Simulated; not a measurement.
# AuCa3, PBE: a self-consistent calculation at fixed positions

Program: an electronic-structure code (development build), plane waves with its own PAW datasets. The cell is a crystal's, with a point defect. It was generated, and needn't be a real material.

## Input

Lengths are in Å, energies in eV and positions fractional. Keys for the starting density, mixing and convergence are left out.

```yaml
crystal:
  lattice:
    - [4.726568, 0.003019, 0.000336]
    - [0.003019, 4.705298, 0.007611]
    - [0.000336, 0.007611, 4.72686]
  atoms:
    - { symbol: Au, position: [0.006337, 0.989955, 0.950386] }
    - { symbol: Ca, position: [0.974336, 0.490357, 0.505013] }
    - { symbol: Ca, position: [0.494332, 0.005461, 0.515753] }
    - { symbol: Ca, position: [0.52618, 0.503465, 0.965964] }
kpoints:
  mp_grid: { grid: [4, 4, 4], shift: [0.0, 0.0, 0.5] }
magnetization:
  spin_polarized: false
scf:
  occupations: { method: fermi_dirac }
  lower_state_search: "off"
hamiltonian:
  pseudopotentials: { kind: paw }
  xc: pbe
basis:
  ecutwfc: 420
```

## Result

- Free energy: -18600.5692 eV per cell, -4650.1423 eV per atom (its zero depends on the PAW datasets)
- Energy extrapolated to zero smearing: -18600.5047 eV per cell
- Valence electrons: 49
- k-points at the start of the run: 32
- Spin: not polarised

Electrons near each atom are the smooth valence density's integral over a sphere (radii in Å: Au 1.40, Ca 1.40). The spheres may overlap, only waves up to 11 Å⁻¹ are summed, and the values aren't ionic charges.

| Atom | Electrons |
|---|---|
| Au 1 | 17.79 |
| Ca 2 | 8.53 |
| Ca 3 | 8.53 |
| Ca 4 | 8.53 |

Long-wave Fourier components of the smooth valence density, as its integral over the cell times exp(-iG·r), in electrons:

| h k l | d, Å | Re | Im |
|---|---|---|---|
| 0 0 1 | 4.727 | 7.12 | 7.38 |
| 1 0 0 | 4.727 | 7.96 | 1.54 |
| 0 1 0 | 4.705 | 7.93 | 0.44 |
| 1 0 1 | 3.342 | 6.37 | 2.01 |
| 1 0 -1 | 3.342 | 6.51 | -2.55 |
| 0 1 1 | 3.340 | 6.07 | 4.53 |
| 1 1 0 | 3.337 | 6.80 | -2.14 |
| 1 -1 0 | 3.333 | 6.67 | -3.18 |
| 0 1 -1 | 3.329 | 6.55 | -1.60 |
| 1 1 1 | 2.729 | 25.2 | 4.12 |
| 1 -1 -1 | 2.727 | 24.6 | -4.53 |
| 1 1 -1 | 2.723 | 24.8 | -3.22 |
| 1 -1 1 | 2.721 | 25.6 | 2.78 |
| 0 0 2 | 2.363 | 20.3 | 5.97 |

This state isn't known to be the ground state.
